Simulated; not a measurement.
# O3Sn2K2, PBE: a self-consistent calculation at fixed positions

Program: an electronic-structure code (development build), plane waves with its own PAW datasets. The cell matches entry 1527186 of the Crystallography Open Database, at 1.014 times its volume per atom.

## Input

Lengths are in Å, energies in eV and positions fractional. Keys for the starting density, mixing and convergence are left out.

```yaml
crystal:
  lattice:
    - [3.014169, 1.740232, 4.797425]
    - [-3.014169, 1.740232, 4.797425]
    - [0.0, -3.480463, 4.797425]
  atoms:
    - { symbol: O, position: [0.0, 0.0, 0.5] }
    - { symbol: O, position: [0.5, 0.0, 0.0] }
    - { symbol: O, position: [0.0, 0.5, 0.0] }
    - { symbol: Sn, position: [0.24013, 0.24013, 0.24013] }
    - { symbol: Sn, position: [0.75987, 0.75987, 0.75987] }
    - { symbol: K, position: [0.0, 0.0, 0.0] }
    - { symbol: K, position: [0.5, 0.5, 0.5] }
kpoints:
  mp_grid: { grid: [4, 4, 4], shift: [0.5, 0.5, 0.5] }
magnetization:
  spin_polarized: false
scf:
  occupations: { method: fermi_dirac }
  lower_state_search: "off"
hamiltonian:
  pseudopotentials: { kind: paw }
  xc: pbe
basis:
  ecutwfc: 420
```

## Result

- Free energy: -16828.8439 eV per cell, -2404.1206 eV per atom (its zero depends on the PAW datasets)
- Energy extrapolated to zero smearing: -16828.8439 eV per cell
- Valence electrons: 64
- k-points at the start of the run: 10
- Spin: not polarised

Electrons near each atom are the smooth valence density's integral over a sphere (radii in Å: O 0.95, Sn 1.40, K 1.40). The spheres may overlap, only waves up to 11 Å⁻¹ are summed, and the values aren't ionic charges.

| Atom | Electrons |
|---|---|
| O 1 | 5.69 |
| O 2 | 5.69 |
| O 3 | 5.69 |
| Sn 4 | 12.51 |
| Sn 5 | 12.51 |
| K 6 | 7.84 |
| K 7 | 7.84 |

Long-wave Fourier components of the smooth valence density, as its integral over the cell times exp(-iG·r), in electrons:

| h k l | d, Å | Re | Im |
|---|---|---|---|
| 0 0 1 | 4.908 | 6.83 | 0.00 |
| 0 1 0 | 4.908 | 6.83 | 0.00 |
| 1 0 0 | 4.908 | 6.83 | 0.00 |
| 1 1 1 | 4.797 | -20.4 | 0.00 |
| 0 1 1 | 4.226 | -12.8 | 0.00 |
| 1 0 1 | 4.226 | -12.8 | 0.00 |
| 1 1 0 | 4.226 | -12.8 | 0.00 |
| 0 1 -1 | 3.014 | 22.0 | 0.00 |
| 1 0 -1 | 3.014 | 22.0 | 0.00 |
| 1 -1 0 | 3.014 | 22.0 | 0.00 |
| 1 1 2 | 2.963 | 21.0 | 0.00 |
| 1 2 1 | 2.963 | 21.0 | 0.00 |
| 2 1 1 | 2.963 | 21.0 | 0.00 |
| 1 1 -1 | 2.568 | -11.3 | 0.00 |

This state isn't known to be the ground state.
